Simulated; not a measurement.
# Y2F2O2, r2SCAN: a self-consistent calculation at fixed positions

Program: an electronic-structure code (development build), plane waves with its own PAW datasets. The cell is strained, with displaced atoms. It was generated, and needn't be a real material.

## Input

Lengths are in Å, energies in eV and positions fractional. Keys for the starting density, mixing and convergence are left out.

```yaml
crystal:
  lattice:
    - [3.862729, -0.043733, 0.024655]
    - [-1.969239, 3.321145, 0.027725]
    - [-1.903103, 1.198322, 6.325875]
  atoms:
    - { symbol: "Y", position: [0.23791, 0.766682, 0.710708] }
    - { symbol: "Y", position: [0.769075, 0.240196, 0.297593] }
    - { symbol: F, position: [0.325037, 0.624785, 0.108853] }
    - { symbol: F, position: [0.605012, 0.339011, 0.897752] }
    - { symbol: O, position: [0.106024, 0.875262, 0.348321] }
    - { symbol: O, position: [0.840653, 0.130459, 0.620387] }
kpoints:
  mp_grid: { grid: [6, 6, 3], shift: [0.5, 0.5, 0.0] }
magnetization:
  spin_polarized: false
scf:
  occupations: { method: gaussian, width: 0.0529 }
  lower_state_search: "off"
hamiltonian:
  pseudopotentials: { kind: paw }
  xc: r2scan
basis:
  ecutwfc: 500
```

## Result

- Free energy: -10489.6639 eV per cell, -1748.2773 eV per atom (its zero depends on the PAW datasets)
- Energy extrapolated to zero smearing: -10489.6639 eV per cell
- Valence electrons: 48
- k-points at the start of the run: 54
- Spin: not polarised

Electrons near each atom are the smooth valence density's integral over a sphere (radii in Å: Y 1.40, F 0.96, O 0.95). The spheres may overlap, only waves up to 11 Å⁻¹ are summed, and the values aren't ionic charges.

| Atom | Electrons |
|---|---|
| Y 1 | 8.88 |
| Y 2 | 9.12 |
| F 3 | 6.76 |
| F 4 | 6.75 |
| O 5 | 5.79 |
| O 6 | 5.84 |

Long-wave Fourier components of the smooth valence density, as the integral over the cell of the density times exp(-iG·r), in electrons:

| h k l | d, Å | Re | Im |
|---|---|---|---|
| 0 0 1 | 6.323 | -1.70 | -0.93 |
| 1 -1 -1 | 3.315 | 0.08 | -0.42 |
| 1 0 0 | 3.264 | 0.45 | -0.51 |
| 0 1 0 | 3.236 | 0.62 | -0.97 |
| 1 -1 0 | 3.172 | -14.0 | -0.37 |
| 0 0 2 | 3.162 | -8.02 | 0.14 |
| 0 1 1 | 3.139 | -10.2 | 0.57 |
| 1 0 -1 | 3.094 | -9.94 | -0.07 |
| 1 -1 -2 | 2.746 | -10.1 | -1.01 |
| 1 0 1 | 2.739 | -9.68 | -4.77 |
| 0 1 -1 | 2.677 | -9.86 | -0.33 |
| 0 1 2 | 2.520 | 3.47 | -0.96 |
| 1 -1 1 | 2.517 | 2.69 | -1.29 |
| 1 0 -2 | 2.461 | 2.72 | 1.76 |

This state isn't known to be the ground state.
